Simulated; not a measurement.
# Cu2K4Se8, r2SCAN: a self-consistent calculation at fixed positions

Program: an electronic-structure code (development build), plane waves with its own PAW datasets. The cell is a known structure type with other elements put in, at an estimated volume. It was generated, and needn't be a real material.

## Input

Lengths are in Å, energies in eV and positions fractional. Keys for the starting density, mixing and convergence are left out.

```yaml
crystal:
  lattice:
    - [0.0, 5.675715, 5.675715]
    - [5.675715, 0.0, 5.675715]
    - [5.675715, 5.675715, 0.0]
  atoms:
    - { symbol: Cu, position: [0.125, 0.125, 0.125] }
    - { symbol: Cu, position: [0.875, 0.875, 0.875] }
    - { symbol: K, position: [0.5, 0.5, 0.5] }
    - { symbol: K, position: [0.0, 0.5, 0.5] }
    - { symbol: K, position: [0.5, 0.5, 0.0] }
    - { symbol: K, position: [0.5, 0.0, 0.5] }
    - { symbol: Se, position: [0.25739, 0.25739, 0.25739] }
    - { symbol: Se, position: [0.27217, 0.74261, 0.74261] }
    - { symbol: Se, position: [0.25739, 0.25739, 0.72783] }
    - { symbol: Se, position: [0.74261, 0.27217, 0.74261] }
    - { symbol: Se, position: [0.72783, 0.25739, 0.25739] }
    - { symbol: Se, position: [0.74261, 0.74261, 0.74261] }
    - { symbol: Se, position: [0.25739, 0.72783, 0.25739] }
    - { symbol: Se, position: [0.74261, 0.74261, 0.27217] }
kpoints:
  mp_grid: { grid: [3, 3, 3], shift: [0.0, 0.0, 0.0] }
magnetization:
  spin_polarized: false
scf:
  occupations: { method: fermi_dirac }
  lower_state_search: "off"
hamiltonian:
  pseudopotentials: { kind: paw }
  xc: r2scan
basis:
  ecutwfc: 500
```

## Result

- Free energy: -63250.5695 eV per cell, -4517.8978 eV per atom (its zero depends on the PAW datasets)
- Energy extrapolated to zero smearing: -63250.2034 eV per cell
- Valence electrons: 202
- k-points at the start of the run: 4
- Spin: not polarised

Electrons near each atom are the smooth valence density's integral over a sphere (radii in Å: Cu 1.40, K 1.40, Se 1.40). The spheres may overlap, only waves up to 11 Å⁻¹ are summed, and the values aren't ionic charges.

| Atom | Electrons |
|---|---|
| Cu 1 | 18.14 |
| Cu 2 | 18.14 |
| K 3 | 8.17 |
| K 4 | 8.17 |
| K 5 | 8.17 |
| K 6 | 8.17 |
| Se 7 | 14.83 |
| Se 8 | 14.83 |
| Se 9 | 14.83 |
| Se 10 | 14.83 |
| Se 11 | 14.83 |
| Se 12 | 14.83 |
| Se 13 | 14.83 |
| Se 14 | 14.83 |

Long-wave Fourier components of the smooth valence density, as its integral over the cell times exp(-iG·r), in electrons:

| h k l | d, Å | Re | Im |
|---|---|---|---|
| 0 0 1 | 6.554 | 1.58 | 0.00 |
| 0 1 0 | 6.554 | 1.58 | 0.00 |
| 1 0 0 | 6.554 | 1.58 | 0.00 |
| 1 1 1 | 6.554 | -1.58 | 0.00 |
| 1 2 1 | 4.013 | -32.9 | 0.00 |
| 2 1 1 | 4.013 | -32.9 | 0.00 |
| 0 1 -1 | 4.013 | 32.9 | 0.00 |
| 1 0 -1 | 4.013 | 32.9 | 0.00 |
| 1 1 2 | 4.013 | -32.9 | 0.00 |
| 1 -1 0 | 4.013 | 32.9 | 0.00 |
| 0 1 2 | 3.423 | -30.6 | 0.00 |
| 0 2 1 | 3.423 | -30.6 | 0.00 |
| 1 0 2 | 3.423 | -30.6 | 0.00 |
| 1 1 -1 | 3.423 | 30.6 | 0.00 |

This state isn't known to be the ground state.
